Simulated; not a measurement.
# F6AuO2, PBE: a self-consistent calculation at fixed positions

Program: an electronic-structure code (development build), plane waves with its own PAW datasets. The cell is strained, with displaced atoms. It was generated, and needn't be a real material.

## Input

Lengths are in Å, energies in eV and positions fractional. Keys for the starting density, mixing and convergence are left out.

```yaml
crystal:
  lattice:
    - [4.833363, -0.022062, -0.013517]
    - [-1.037624, 4.776972, 0.020779]
    - [-0.067963, -0.983411, 4.93899]
  atoms:
    - { symbol: F, position: [0.08515, 0.75425, 0.669909] }
    - { symbol: F, position: [0.923819, 0.241913, 0.319037] }
    - { symbol: F, position: [0.293137, 0.950887, 0.187397] }
    - { symbol: F, position: [0.70967, 0.035516, 0.810755] }
    - { symbol: Au, position: [0.993918, 0.000498, 0.991561] }
    - { symbol: O, position: [0.526745, 0.446635, 0.542791] }
    - { symbol: O, position: [0.464576, 0.586721, 0.430963] }
    - { symbol: F, position: [0.2334, 0.327988, 0.91753] }
    - { symbol: F, position: [0.757895, 0.680733, 0.088941] }
kpoints:
  mp_grid: { grid: [4, 4, 4], shift: [0.5, 0.0, 0.5] }
magnetization:
  spin_polarized: false
scf:
  occupations: { method: fermi_dirac }
  lower_state_search: "off"
hamiltonian:
  pseudopotentials: { kind: paw }
  xc: pbe
basis:
  ecutwfc: 420
```

## Result

- Free energy: -19116.7215 eV per cell, -2124.0802 eV per atom (its zero depends on the PAW datasets)
- Energy extrapolated to zero smearing: -19116.6126 eV per cell
- Valence electrons: 73
- k-points at the start of the run: 32
- Spin: not polarised

Electrons near each atom are the smooth valence density's integral over a sphere (radii in Å: F 0.96, Au 1.40, O 0.95). The spheres may overlap, only waves up to 11 Å⁻¹ are summed, and the values aren't ionic charges.

| Atom | Electrons |
|---|---|
| F 1 | 6.64 |
| F 2 | 6.65 |
| F 3 | 6.76 |
| F 4 | 6.91 |
| Au 5 | 19.55 |
| O 6 | 6.37 |
| O 7 | 6.36 |
| F 8 | 6.69 |
| F 9 | 6.69 |

Long-wave Fourier components of the smooth valence density, as its integral over the cell times exp(-iG·r), in electrons:

| h k l | d, Å | Re | Im |
|---|---|---|---|
| 0 0 1 | 4.942 | 15.7 | -0.40 |
| 1 0 0 | 4.711 | 13.8 | 0.00 |
| 0 1 0 | 4.684 | 13.0 | 1.59 |
| 0 1 -1 | 3.781 | 21.3 | -2.01 |
| 1 -1 0 | 3.769 | 19.3 | 2.56 |
| 1 0 -1 | 3.512 | 16.0 | -0.46 |
| 1 0 1 | 3.316 | 15.1 | 1.98 |
| 1 -1 1 | 3.167 | 12.6 | 0.79 |
| 0 1 1 | 3.115 | 17.5 | 0.20 |
| 1 1 0 | 3.003 | 14.8 | -0.31 |
| 1 -1 -1 | 2.852 | 13.9 | 0.38 |
| 1 1 -1 | 2.770 | 13.0 | 0.68 |
| 0 0 2 | 2.471 | 6.62 | 1.22 |
| 1 1 1 | 2.402 | -25.2 | 0.44 |

This state isn't known to be the ground state.
